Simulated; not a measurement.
# MnCo, HSE06: a self-consistent calculation at fixed positions

Program: an electronic-structure code (development build), plane waves with its own PAW datasets. The cell is a known structure type with other elements put in, at an estimated volume. It was generated, and needn't be a real material.

## Input

Lengths are in Å, energies in eV and positions fractional. Keys for the starting density, mixing and convergence are left out.

```yaml
crystal:
  lattice:
    - [2.847852, 0.0, 0.0]
    - [0.0, 2.847852, 0.0]
    - [0.0, 0.0, 2.847852]
  atoms:
    - { symbol: Mn, position: [0.0, 0.0, 0.0] }
    - { symbol: Co, position: [0.5, 0.5, 0.5] }
kpoints:
  mp_grid: { grid: [4, 4, 4], shift: [0, 0, 0] }
magnetization:
  spin_polarized: false
scf:
  occupations: { method: cold, width: 0.1148 }
hamiltonian:
  pseudopotentials: { kind: paw }
  xc: hse06
basis:
  ecutwfc: 420
```

## Result

The hybrid ran on the mesh above. Its free energy and density were then corrected to a 6×6×6 mesh, by adding the change that a PBE run showed between the two meshes.

- Free energy: -9018.0998 eV per cell, -4509.0499 eV per atom (its zero depends on the PAW datasets)
- Valence electrons: 32
- k-points at the start of the run: 10
- Spin: not polarised

Electrons near each atom are the smooth valence density's integral over a sphere (radii in Å: Mn 1.40, Co 1.39). The spheres may overlap, only waves up to 11 Å⁻¹ are summed, and the values aren't ionic charges.

| Atom | Electrons |
|---|---|
| Mn 1 | 14.81 |
| Co 2 | 16.93 |

Long-wave Fourier components of the smooth valence density, as its integral over the cell times exp(-iG·r), in electrons:

| h k l | d, Å | Re | Im |
|---|---|---|---|
| 0 0 1 | 2.848 | -2.26 | 0.00 |
| 0 1 0 | 2.848 | -2.26 | 0.00 |
| 1 0 0 | 2.848 | -2.26 | 0.00 |
| 0 1 1 | 2.014 | 17.1 | 0.00 |
| 0 1 -1 | 2.014 | 17.1 | 0.00 |
| 1 0 1 | 2.014 | 17.1 | 0.00 |
| 1 0 -1 | 2.014 | 17.1 | 0.00 |
| 1 1 0 | 2.014 | 17.1 | 0.00 |
| 1 -1 0 | 2.014 | 17.1 | 0.00 |
| 1 1 1 | 1.644 | -1.90 | 0.00 |
| 1 1 -1 | 1.644 | -1.90 | 0.00 |
| 1 -1 1 | 1.644 | -1.90 | 0.00 |
| 1 -1 -1 | 1.644 | -1.90 | 0.00 |
| 0 0 2 | 1.424 | 11.2 | 0.00 |

A later search on this cell and these settings reached a state 37 meV per atom lower, so the state above isn't the ground state.
